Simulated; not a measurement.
# Sr2Te4Ir4, a composed functional: a self-consistent calculation at fixed positions

Program: an electronic-structure code (development build), plane waves with its own PAW datasets. The cell is a known structure type with other elements put in, at an estimated volume. It was generated, and needn't be a real material.

## Input

Lengths are in Å, energies in eV and positions fractional. Keys for the starting density, mixing and convergence are left out.

```yaml
crystal:
  lattice:
    - [0.0, 5.689724, 3.64653]
    - [0.0, -5.689724, 3.64653]
    - [6.487762, 0.0, -3.64653]
  atoms:
    - { symbol: Sr, position: [0.0, 0.0, 0.0] }
    - { symbol: Sr, position: [0.75, 0.25, 0.5] }
    - { symbol: Te, position: [0.323, 0.677, 0.0] }
    - { symbol: Te, position: [0.677, 0.323, 0.0] }
    - { symbol: Te, position: [0.427, 0.573, 0.5] }
    - { symbol: Te, position: [0.073, 0.927, 0.5] }
    - { symbol: Ir, position: [0.3698, 0.3698, 0.7396] }
    - { symbol: Ir, position: [0.6302, 0.6302, 0.2604] }
    - { symbol: Ir, position: [0.3802, 0.8802, 0.7604] }
    - { symbol: Ir, position: [0.1198, 0.6198, 0.2396] }
kpoints:
  mp_grid: { grid: [3, 3, 3], shift: [0.0, 0.0, 0.5] }
magnetization:
  spin_polarized: false
scf:
  occupations: { method: methfessel_paxton, width: 0.247 }
  lower_state_search: "off"
hamiltonian:
  pseudopotentials: { kind: paw }
  xc:
    exchange: { pbe: { weight: 1.0, kappa: 0.623, mu: 0.2119 } }
    correlation: lda
basis:
  ecutwfc: 420
```

## Result

- Free energy: -83297.1657 eV per cell, -8329.7166 eV per atom (its zero depends on the PAW datasets)
- Energy extrapolated to zero smearing: -83297.1593 eV per cell
- Valence electrons: 152
- k-points at the start of the run: 8
- Spin: not polarised

Electrons near each atom are the smooth valence density's integral over a sphere (radii in Å: Sr 1.40, Te 1.40, Ir 1.40). The spheres may overlap, only waves up to 11 Å⁻¹ are summed, and the values aren't ionic charges.

| Atom | Electrons |
|---|---|
| Sr 1 | 7.94 |
| Sr 2 | 7.94 |
| Te 3 | 14.38 |
| Te 4 | 14.38 |
| Te 5 | 14.38 |
| Te 6 | 14.38 |
| Ir 7 | 16.15 |
| Ir 8 | 16.15 |
| Ir 9 | 16.15 |
| Ir 10 | 16.15 |

Long-wave Fourier components of the smooth valence density, as its integral over the cell times exp(-iG·r), in electrons:

| h k l | d, Å | Re | Im |
|---|---|---|---|
| 0 1 0 | 5.550 | -24.2 | 24.2 |
| 0 1 -1 | 5.550 | -24.2 | -24.2 |
| 1 0 0 | 5.550 | -24.2 | -24.2 |
| 1 0 -1 | 5.550 | -24.2 | 24.2 |
| 1 -1 -1 | 4.278 | -19.9 | 0.00 |
| 1 -1 1 | 4.278 | -19.9 | 0.00 |
| 0 1 1 | 3.536 | 14.0 | 14.0 |
| 0 1 -2 | 3.536 | 14.0 | -14.0 |
| 1 0 1 | 3.536 | 14.0 | -14.0 |
| 1 0 -2 | 3.536 | 14.0 | 14.0 |
| 1 -2 0 | 3.257 | 9.83 | -9.83 |
| 1 -2 1 | 3.257 | 9.83 | 9.83 |
| 2 -1 0 | 3.257 | 9.83 | -9.83 |
| 2 -1 -1 | 3.257 | 9.83 | 9.83 |

This state isn't known to be the ground state.
